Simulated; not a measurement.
# Ca3C3N6, PBE: a self-consistent calculation at fixed positions

Program: an electronic-structure code (development build), plane waves with its own PAW datasets. The cell is a slab in vacuum. It was generated, and needn't be a real material.

## Input

Lengths are in Å, energies in eV and positions fractional. Keys for the starting density, mixing and convergence are left out.

```yaml
crystal:
  lattice:
    - [3.793165, 0.0, 0.0]
    - [-1.792358, 3.179171, 0.0]
    - [0.0, 0.0, 29.01745448]
  atoms:
    - { symbol: Ca, position: [0.956023, 0.148031, 0.31388468] }
    - { symbol: Ca, position: [0.646693, 0.472332, 0.47070133] }
    - { symbol: Ca, position: [0.433569, 0.889133, 0.63186356] }
    - { symbol: C, position: [0.251973, 0.796412, 0.40141192] }
    - { symbol: C, position: [0.028098, 0.218661, 0.5485897] }
    - { symbol: C, position: [0.762109, 0.62451, 0.70707286] }
    - { symbol: "N", position: [0.574801, 0.397384, 0.29292714] }
    - { symbol: "N", position: [0.316132, 0.856942, 0.45259162] }
    - { symbol: "N", position: [0.023248, 0.233756, 0.60794881] }
    - { symbol: "N", position: [0.276633, 0.807558, 0.33695875] }
    - { symbol: "N", position: [0.021773, 0.207032, 0.49190029] }
    - { symbol: "N", position: [0.724404, 0.56966, 0.64777078] }
kpoints:
  mp_grid: { grid: [5, 6, 1], shift: [0.0, 0.0, 0.0] }
magnetization:
  spin_polarized: false
scf:
  occupations: { method: fermi_dirac, width: 0.0622 }
  lower_state_search: "off"
hamiltonian:
  pseudopotentials: { kind: paw }
  xc: pbe
efield:
  axis: 3
  dipole_correction: true
  amplitude: 0.025
basis:
  ecutwfc: 420
```

## Result

- Free energy: -8488.4690 eV per cell, -707.3724 eV per atom (its zero depends on the PAW datasets)
- Energy extrapolated to zero smearing: -8488.4228 eV per cell
- Valence electrons: 72
- k-points at the start of the run: 16
- Spin: not polarised

Electrons near each atom are the smooth valence density's integral over a sphere (radii in Å: Ca 1.40, C 1.06, N 1.02). The spheres may overlap, only waves up to 11 Å⁻¹ are summed, and the values aren't ionic charges.

| Atom | Electrons |
|---|---|
| Ca 1 | 9.05 |
| Ca 2 | 9.11 |
| Ca 3 | 9.16 |
| C 4 | 3.53 |
| C 5 | 3.37 |
| C 6 | 3.10 |
| N 7 | 4.49 |
| N 8 | 4.90 |
| N 9 | 4.64 |
| N 10 | 4.50 |
| N 11 | 4.72 |
| N 12 | 4.70 |

Long-wave Fourier components of the smooth valence density, as its integral over the cell times exp(-iG·r), in electrons:

| h k l | d, Å | Re | Im |
|---|---|---|---|
| 0 0 1 | 29.017 | -48.9 | -4.58 |
| 0 0 2 | 14.509 | 4.68 | 0.90 |
| 0 0 3 | 9.672 | 16.8 | 5.44 |
| 0 0 4 | 7.254 | -4.70 | -1.55 |
| 0 0 5 | 5.803 | -14.4 | -14.2 |
| 0 0 6 | 4.836 | 16.2 | 27.4 |
| 0 0 7 | 4.145 | -5.45 | -23.9 |
| 0 0 8 | 3.627 | -0.93 | 6.83 |
| 1 0 0 | 3.304 | 0.36 | 1.02 |
| 1 0 1 | 3.283 | -4.84 | -1.05 |
| 1 0 -1 | 3.283 | 3.68 | 3.54 |
| 0 0 9 | 3.224 | -0.94 | 7.00 |
| 1 0 2 | 3.222 | 5.81 | -2.16 |
| 1 0 -2 | 3.222 | -3.80 | -5.08 |

This state isn't known to be the ground state.
